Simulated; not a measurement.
# S4Tm2Ag2, revPBE +U: a self-consistent calculation at fixed positions

Program: an electronic-structure code (development build), plane waves with its own PAW datasets. The cell is a known structure type with other elements put in, at an estimated volume. It was generated, and needn't be a real material.

## Input

Lengths are in Å, energies in eV and positions fractional. Keys for the starting density, mixing and convergence are left out.

```yaml
crystal:
  lattice:
    - [0.0, 7.557312, 0.0]
    - [7.557312, 0.0, 0.0]
    - [3.778656, 3.778656, -5.873192]
  atoms:
    - { symbol: S, position: [0.77, 0.77, 0.46] }
    - { symbol: S, position: [0.52, 0.02, 0.96] }
    - { symbol: Tm, position: [0.0, 0.0, 0.0] }
    - { symbol: Tm, position: [0.75, 0.25, 0.5] }
    - { symbol: Ag, position: [0.54, 0.54, 0.92] }
    - { symbol: Ag, position: [0.29, 0.79, 0.42] }
    - { symbol: S, position: [0.23, 0.23, 0.54] }
    - { symbol: S, position: [0.98, 0.48, 0.04] }
kpoints:
  mp_grid: { grid: [3, 3, 3], shift: [0.0, 0.0, 0.0] }
magnetization:
  spin_polarized: false
scf:
  occupations: { method: fermi_dirac }
hamiltonian:
  pseudopotentials: { kind: paw }
  xc: revpbe
  hubbard:
    projectors: all-electron-ortho-atomic
    sites: [{ species: Tm, l: f, u_eff: 7.47 }]
basis:
  ecutwfc: 420
```

## Result

- Free energy: -44647.9733 eV per cell, -5580.9967 eV per atom (its zero depends on the PAW datasets)
- Energy extrapolated to zero smearing: -44647.7730 eV per cell
- Valence electrons: 108
- k-points at the start of the run: 14 (the crystal's symmetry wasn't imposed)
- Spin: not polarised

Electrons near each atom are the smooth valence density's integral over a sphere (radii in Å: S 1.32, Tm 1.40, Ag 1.40). The spheres may overlap, only waves up to 11 Å⁻¹ are summed, and the values aren't ionic charges.

| Atom | Electrons |
|---|---|
| S 1 | 5.15 |
| S 2 | 5.15 |
| Tm 3 | 20.62 |
| Tm 4 | 20.62 |
| Ag 5 | 17.69 |
| Ag 6 | 17.69 |
| S 7 | 5.10 |
| S 8 | 5.10 |

Eigenvalues of the Hubbard occupation matrices (for one spin):

- Tm 3 4f: 0.30 1.00 1.00 1.00 1.00 1.00 1.00
- Tm 4 4f: 0.30 1.00 1.00 1.00 1.00 1.00 1.00

Long-wave Fourier components of the smooth valence density, as the integral over the cell of the density times exp(-iG·r), in electrons:

| h k l | d, Å | Re | Im |
|---|---|---|---|
| 0 1 0 | 6.356 | 9.36 | -0.89 |
| 0 1 1 | 6.356 | 9.36 | 0.89 |
| 1 0 0 | 6.356 | 0.89 | 9.36 |
| 1 0 1 | 6.356 | 0.89 | -9.36 |
| 1 1 0 | 3.953 | 46.5 | -14.3 |
| 1 1 2 | 3.953 | 46.5 | 14.3 |
| 1 -1 1 | 3.953 | 46.5 | 14.3 |
| 1 -1 -1 | 3.953 | 46.5 | -14.3 |
| 0 2 1 | 3.779 | 78.7 | 0.00 |
| 2 0 1 | 3.779 | 78.7 | 0.00 |
| 0 1 2 | 3.477 | -5.37 | -13.6 |
| 0 1 -1 | 3.477 | -5.37 | 13.6 |
| 1 0 2 | 3.477 | 13.6 | -5.37 |
| 1 0 -1 | 3.477 | 13.6 | 5.37 |

This state isn't known to be the ground state. Spin polarisation was switched off, and a magnetic state may lie much lower.
